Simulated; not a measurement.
# F6NaTlCs2, PBE: a self-consistent calculation at fixed positions

Program: an electronic-structure code (development build), plane waves with its own PAW datasets. The cell is a known structure type with other elements put in, then strained and with its atoms displaced. It was generated, and needn't be a real material.

## Input

Lengths are in Å, energies in eV and positions fractional. Keys for the starting density, mixing and convergence are left out.

```yaml
crystal:
  lattice:
    - [0.004823, 4.671841, 4.668077]
    - [4.673855, -0.012575, 4.685476]
    - [4.651406, 4.666791, 0.009874]
  atoms:
    - { symbol: F, position: [0.779549, 0.238306, 0.232308] }
    - { symbol: F, position: [0.233926, 0.773257, 0.235298] }
    - { symbol: F, position: [0.265013, 0.716707, 0.776929] }
    - { symbol: F, position: [0.743756, 0.246465, 0.793989] }
    - { symbol: F, position: [0.247973, 0.277774, 0.714418] }
    - { symbol: F, position: [0.734254, 0.792873, 0.236948] }
    - { symbol: Na, position: [0.491512, 0.496445, 0.521667] }
    - { symbol: Tl, position: [0.973261, 0.991297, 0.003296] }
    - { symbol: Cs, position: [0.230971, 0.26881, 0.26654] }
    - { symbol: Cs, position: [0.753512, 0.742057, 0.725771] }
kpoints:
  mp_grid: { grid: [4, 4, 4], shift: [0.0, 0.5, 0.0] }
magnetization:
  spin_polarized: false
scf:
  occupations: { method: fermi_dirac }
  lower_state_search: "off"
hamiltonian:
  pseudopotentials: { kind: paw }
  xc: pbe
basis:
  ecutwfc: 420
```

## Result

- Free energy: -29129.3692 eV per cell, -2912.9369 eV per atom (its zero depends on the PAW datasets)
- Energy extrapolated to zero smearing: -29129.3692 eV per cell
- Valence electrons: 82
- k-points at the start of the run: 32
- Spin: not polarised

Electrons near each atom are the smooth valence density's integral over a sphere (radii in Å: F 0.96, Na 1.40, Tl 1.40, Cs 1.40). The spheres may overlap, only waves up to 11 Å⁻¹ are summed, and the values aren't ionic charges.

| Atom | Electrons |
|---|---|
| F 1 | 6.65 |
| F 2 | 6.63 |
| F 3 | 6.65 |
| F 4 | 6.69 |
| F 5 | 6.64 |
| F 6 | 6.69 |
| Na 7 | 8.33 |
| Tl 8 | 11.22 |
| Cs 9 | 6.69 |
| Cs 10 | 6.69 |

Long-wave Fourier components of the smooth valence density, as the integral over the cell of the density times exp(-iG·r), in electrons:

| h k l | d, Å | Re | Im |
|---|---|---|---|
| 0 1 0 | 5.412 | 2.04 | 0.03 |
| 1 1 1 | 5.392 | 6.87 | 2.23 |
| 1 0 0 | 5.385 | 3.42 | 1.06 |
| 0 0 1 | 5.377 | 4.10 | 0.44 |
| 1 0 1 | 4.676 | 18.8 | 0.73 |
| 1 1 0 | 4.672 | 18.8 | 4.78 |
| 0 1 1 | 4.660 | 19.0 | -4.75 |
| 1 2 1 | 3.309 | 9.85 | 1.37 |
| 0 1 -1 | 3.307 | 10.7 | 7.11 |
| 1 -1 0 | 3.307 | 9.97 | 6.54 |
| 2 1 1 | 3.302 | 9.42 | 1.01 |
| 1 1 2 | 3.295 | 10.1 | 4.61 |
| 1 0 -1 | 3.290 | 9.55 | 7.11 |
| 1 -1 1 | 2.824 | -4.52 | 1.78 |

This state isn't known to be the ground state.
